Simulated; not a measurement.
# Mo2Cr2B2, PBE: a self-consistent calculation at fixed positions

Program: an electronic-structure code (development build), plane waves with its own PAW datasets. The cell is a known structure type with other elements put in, then strained and with its atoms displaced. It was generated, and needn't be a real material.

## Input

Lengths are in Å, energies in eV and positions fractional. Keys for the starting density, mixing and convergence are left out.

```yaml
crystal:
  lattice:
    - [3.116559, 0.001653, 0.010899]
    - [1.554683, -6.752443, 0.015014]
    - [-0.010541, 0.004251, -3.024356]
  atoms:
    - { symbol: Mo, position: [0.412322, 0.160197, 0.767349] }
    - { symbol: Mo, position: [0.649565, 0.808213, 0.235251] }
    - { symbol: Cr, position: [0.214784, 0.596511, 0.705519] }
    - { symbol: Cr, position: [0.83159, 0.38655, 0.270791] }
    - { symbol: B, position: [0.96898, 0.063607, 0.28264] }
    - { symbol: B, position: [0.054146, 0.940251, 0.687226] }
kpoints:
  mp_grid: { grid: [6, 3, 6], shift: [0.5, 0.5, 0.0] }
magnetization:
  spin_polarized: false
scf:
  occupations: { method: fermi_dirac }
  lower_state_search: "off"
hamiltonian:
  pseudopotentials: { kind: paw }
  xc: pbe
basis:
  ecutwfc: 420
```

## Result

- Free energy: -16979.6965 eV per cell, -2829.9494 eV per atom (its zero depends on the PAW datasets)
- Energy extrapolated to zero smearing: -16979.6304 eV per cell
- Valence electrons: 62
- k-points at the start of the run: 54
- Spin: not polarised

Electrons near each atom are the smooth valence density's integral over a sphere (radii in Å: Mo 1.40, Cr 1.40, B 1.15). The spheres may overlap, only waves up to 11 Å⁻¹ are summed, and the values aren't ionic charges.

| Atom | Electrons |
|---|---|
| Mo 1 | 13.32 |
| Mo 2 | 13.18 |
| Cr 3 | 13.84 |
| Cr 4 | 13.81 |
| B 5 | 3.80 |
| B 6 | 3.81 |

Long-wave Fourier components of the smooth valence density, as its integral over the cell times exp(-iG·r), in electrons:

| h k l | d, Å | Re | Im |
|---|---|---|---|
| 0 1 0 | 6.753 | -4.48 | -0.04 |
| 0 2 0 | 3.377 | -2.73 | -1.58 |
| 1 0 0 | 3.037 | -1.71 | 1.03 |
| 1 1 0 | 3.036 | -6.30 | 0.66 |
| 0 0 1 | 3.024 | -3.23 | -0.38 |
| 0 1 -1 | 2.763 | 1.83 | -1.61 |
| 0 1 1 | 2.757 | 3.75 | 0.07 |
| 1 -1 0 | 2.564 | -8.83 | 1.67 |
| 1 2 0 | 2.561 | -13.0 | 0.34 |
| 0 2 -1 | 2.256 | -23.1 | -2.45 |
| 0 3 0 | 2.251 | -3.43 | -2.15 |
| 0 2 1 | 2.250 | 19.3 | 3.79 |
| 1 1 -1 | 2.151 | 14.4 | -2.21 |
| 1 0 -1 | 2.150 | -21.7 | 4.56 |

This state isn't known to be the ground state.
